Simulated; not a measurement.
# Rh3GdSi, r2SCAN0: a self-consistent calculation at fixed positions

Program: an electronic-structure code (development build), plane waves with its own PAW datasets. The cell is a known structure type with other elements put in, at an estimated volume. It was generated, and needn't be a real material.

## Input

Lengths are in Å, energies in eV and positions fractional. Keys for the starting density, mixing and convergence are left out.

```yaml
crystal:
  lattice:
    - [4.397466, 0.0, 0.0]
    - [0.0, 4.397466, 0.0]
    - [0.0, 0.0, 4.397466]
  atoms:
    - { symbol: Rh, position: [0.0, 0.5, 0.5] }
    - { symbol: Rh, position: [0.5, 0.0, 0.5] }
    - { symbol: Rh, position: [0.5, 0.5, 0.0] }
    - { symbol: Gd, position: [0.0, 0.0, 0.0] }
    - { symbol: Si, position: [0.5, 0.5, 0.5] }
kpoints:
  mp_grid: { grid: [3, 3, 3], shift: [0, 0, 0] }
magnetization:
  spin_polarized: false
scf:
  occupations: { method: gaussian, width: 0.2723 }
hamiltonian:
  pseudopotentials: { kind: paw }
  xc: r2scan0
basis:
  ecutwfc: 500
```

## Result

The hybrid ran on the mesh above. Its free energy and density were then corrected to a 4×4×4 mesh, by adding the change that an r2SCAN run showed between the two meshes.

- Free energy: -29217.5377 eV per cell, -5843.5075 eV per atom (its zero depends on the PAW datasets)
- Valence electrons: 73
- Spin: not polarised

Electrons near each atom are the smooth valence density's integral over a sphere (radii in Å: Rh 1.40, Gd 1.40, Si 1.40). The spheres may overlap, only waves up to 11 Å⁻¹ are summed, and the values aren't ionic charges.

| Atom | Electrons |
|---|---|
| Rh 1 | 16.54 |
| Rh 2 | 16.54 |
| Rh 3 | 16.54 |
| Gd 4 | 15.78 |
| Si 5 | 5.16 |

Long-wave Fourier components of the smooth valence density, as its integral over the cell times exp(-iG·r), in electrons:

| h k l | d, Å | Re | Im |
|---|---|---|---|
| 0 0 1 | 4.397 | -2.29 | 0.00 |
| 0 1 0 | 4.397 | -2.28 | 0.00 |
| 1 0 0 | 4.397 | -2.28 | 0.00 |
| 0 1 1 | 3.110 | 0.90 | 0.00 |
| 0 1 -1 | 3.110 | 0.90 | 0.00 |
| 1 0 1 | 3.110 | 0.90 | 0.00 |
| 1 0 -1 | 3.110 | 0.90 | 0.00 |
| 1 1 0 | 3.110 | 0.89 | 0.00 |
| 1 -1 0 | 3.110 | 0.89 | 0.00 |
| 1 1 1 | 2.539 | 35.8 | 0.00 |
| 1 1 -1 | 2.539 | 35.8 | 0.00 |
| 1 -1 1 | 2.539 | 35.8 | 0.00 |
| 1 -1 -1 | 2.539 | 35.8 | 0.00 |
| 0 0 2 | 2.199 | 30.7 | 0.00 |

This state isn't known to be the ground state.
